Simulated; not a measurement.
# As2Ge2, a composed functional: a self-consistent calculation at fixed positions

Program: an electronic-structure code (development build), plane waves with its own PAW datasets. The cell is disordered. It was generated, and needn't be a real material.

## Input

Lengths are in Å, energies in eV and positions fractional. Keys for the starting density, mixing and convergence are left out.

```yaml
crystal:
  lattice:
    - [3.547837, 0.337762, 0.132619]
    - [-0.434754, 4.700728, -0.332361]
    - [0.467009, 0.5231, 4.925275]
  atoms:
    - { symbol: As, position: [0.457362, 0.858035, 0.746793] }
    - { symbol: As, position: [0.131326, 0.780765, 0.280699] }
    - { symbol: Ge, position: [0.600216, 0.284417, 0.11517] }
    - { symbol: Ge, position: [0.984984, 0.281706, 0.58397] }
kpoints:
  mp_grid: { grid: [5, 4, 4], shift: [0.5, 0.5, 0.5] }
magnetization:
  spin_polarized: false
scf:
  occupations: { method: fermi_dirac }
  lower_state_search: "off"
hamiltonian:
  pseudopotentials: { kind: paw }
  xc:
    exchange: { pbe: { weight: 1.0, kappa: 0.517, mu: 0.2396 } }
    correlation: pbe
basis:
  ecutwfc: 420
```

## Result

- Free energy: -18312.1544 eV per cell, -4578.0386 eV per atom (its zero depends on the PAW datasets)
- Energy extrapolated to zero smearing: -18312.1213 eV per cell
- Valence electrons: 58
- k-points at the start of the run: 40
- Spin: not polarised

Electrons near each atom are the smooth valence density's integral over a sphere (radii in Å: As 1.40, Ge 1.40). The spheres may overlap, only waves up to 11 Å⁻¹ are summed, and the values aren't ionic charges.

| Atom | Electrons |
|---|---|
| As 1 | 13.82 |
| As 2 | 13.82 |
| Ge 3 | 12.63 |
| Ge 4 | 12.73 |

Long-wave Fourier components of the smooth valence density, as its integral over the cell times exp(-iG·r), in electrons:

| h k l | d, Å | Re | Im |
|---|---|---|---|
| 0 0 1 | 4.924 | -4.04 | -1.63 |
| 0 1 0 | 4.731 | 5.39 | -1.00 |
| 1 0 0 | 3.531 | -1.17 | -3.82 |
| 0 1 1 | 3.458 | 0.01 | 4.21 |
| 0 1 -1 | 3.367 | -0.85 | -6.14 |
| 1 0 1 | 3.081 | -16.7 | -1.47 |
| 1 -1 0 | 2.835 | -19.9 | -1.74 |
| 1 1 0 | 2.825 | 10.3 | -6.85 |
| 1 0 -1 | 2.696 | -13.1 | 10.4 |
| 1 1 1 | 2.598 | 25.5 | -4.77 |
| 1 -1 1 | 2.566 | -21.1 | -13.0 |
| 0 0 2 | 2.462 | -11.4 | -12.8 |
| 0 2 0 | 2.365 | -24.6 | 17.9 |
| 1 -1 -1 | 2.360 | 21.1 | -10.3 |

This state isn't known to be the ground state.
